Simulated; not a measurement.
# Sb4Nd3Pt7, PBE: a self-consistent calculation at fixed positions

Program: an electronic-structure code (development build), plane waves with its own PAW datasets. The cell matches entry 1532202 of the Crystallography Open Database, at 1.020 times its volume per atom.

## Input

Lengths are in Å, energies in eV and positions fractional. Keys for the starting density, mixing and convergence are left out.

```yaml
crystal:
  lattice:
    - [0.0, 4.321438, 0.0]
    - [8.274451, -2.160719, 0.0]
    - [-1.804988, 2.160719, -8.109958]
  atoms:
    - { symbol: Sb, position: [0.3629, 0.1342, 0.4084] }
    - { symbol: Sb, position: [0.6371, 0.8658, 0.5916] }
    - { symbol: Nd, position: [0.174, 0.6627, 0.3147] }
    - { symbol: Nd, position: [0.826, 0.3373, 0.6853] }
    - { symbol: Nd, position: [0.5, 0.0, 0.0] }
    - { symbol: Pt, position: [0.1703, 0.0656, 0.725] }
    - { symbol: Pt, position: [0.8297, 0.9344, 0.275] }
    - { symbol: Pt, position: [0.37658, 0.60016, 0.847] }
    - { symbol: Pt, position: [0.62342, 0.39984, 0.153] }
    - { symbol: Pt, position: [0.01363, 0.70966, 0.6824] }
    - { symbol: Pt, position: [0.98637, 0.29034, 0.3176] }
    - { symbol: Pt, position: [0.5, 0.5, 0.5] }
    - { symbol: Sb, position: [0.1714, 0.3171, 0.9743] }
    - { symbol: Sb, position: [0.8286, 0.6829, 0.0257] }
kpoints:
  mp_grid: { grid: [5, 3, 3], shift: [0.0, 0.5, 0.5] }
magnetization:
  spin_polarized: false
scf:
  occupations: { method: fermi_dirac }
  lower_state_search: "off"
hamiltonian:
  pseudopotentials: { kind: paw }
  xc: pbe
basis:
  ecutwfc: 420
```

## Result

- Free energy: -135599.2926 eV per cell, -9685.6638 eV per atom (its zero depends on the PAW datasets)
- Energy extrapolated to zero smearing: -135598.3335 eV per cell
- Valence electrons: 228
- k-points at the start of the run: 23
- Spin: not polarised

Electrons near each atom are the smooth valence density's integral over a sphere (radii in Å: Sb 1.40, Nd 1.40, Pt 1.40). The spheres may overlap, only waves up to 11 Å⁻¹ are summed, and the values aren't ionic charges.

| Atom | Electrons |
|---|---|
| Sb 1 | 13.23 |
| Sb 2 | 13.23 |
| Nd 3 | 11.56 |
| Nd 4 | 11.56 |
| Nd 5 | 11.47 |
| Pt 6 | 17.07 |
| Pt 7 | 17.07 |
| Pt 8 | 17.12 |
| Pt 9 | 17.12 |
| Pt 10 | 17.04 |
| Pt 11 | 17.04 |
| Pt 12 | 16.93 |
| Sb 13 | 13.34 |
| Sb 14 | 13.34 |

Long-wave Fourier components of the smooth valence density, as its integral over the cell times exp(-iG·r), in electrons:

| h k l | d, Å | Re | Im |
|---|---|---|---|
| 0 0 1 | 8.110 | -9.96 | 0.00 |
| 0 1 0 | 8.077 | -15.0 | 0.00 |
| 0 1 -1 | 6.468 | 10.8 | 0.00 |
| 0 1 1 | 5.187 | -27.8 | 0.00 |
| 1 0 0 | 4.099 | 2.60 | 0.00 |
| 1 -1 1 | 4.099 | 2.60 | 0.00 |
| 0 0 2 | 4.055 | -13.3 | 0.00 |
| 0 2 0 | 4.038 | 0.39 | 0.00 |
| 1 0 1 | 3.989 | 20.0 | 0.00 |
| 1 -1 0 | 3.989 | 20.0 | 0.00 |
| 0 1 -2 | 3.988 | -23.9 | 0.00 |
| 0 2 -1 | 3.976 | -25.6 | 0.00 |
| 1 0 -1 | 3.398 | -19.3 | 0.00 |
| 1 -1 2 | 3.398 | -19.3 | 0.00 |

This state isn't known to be the ground state.
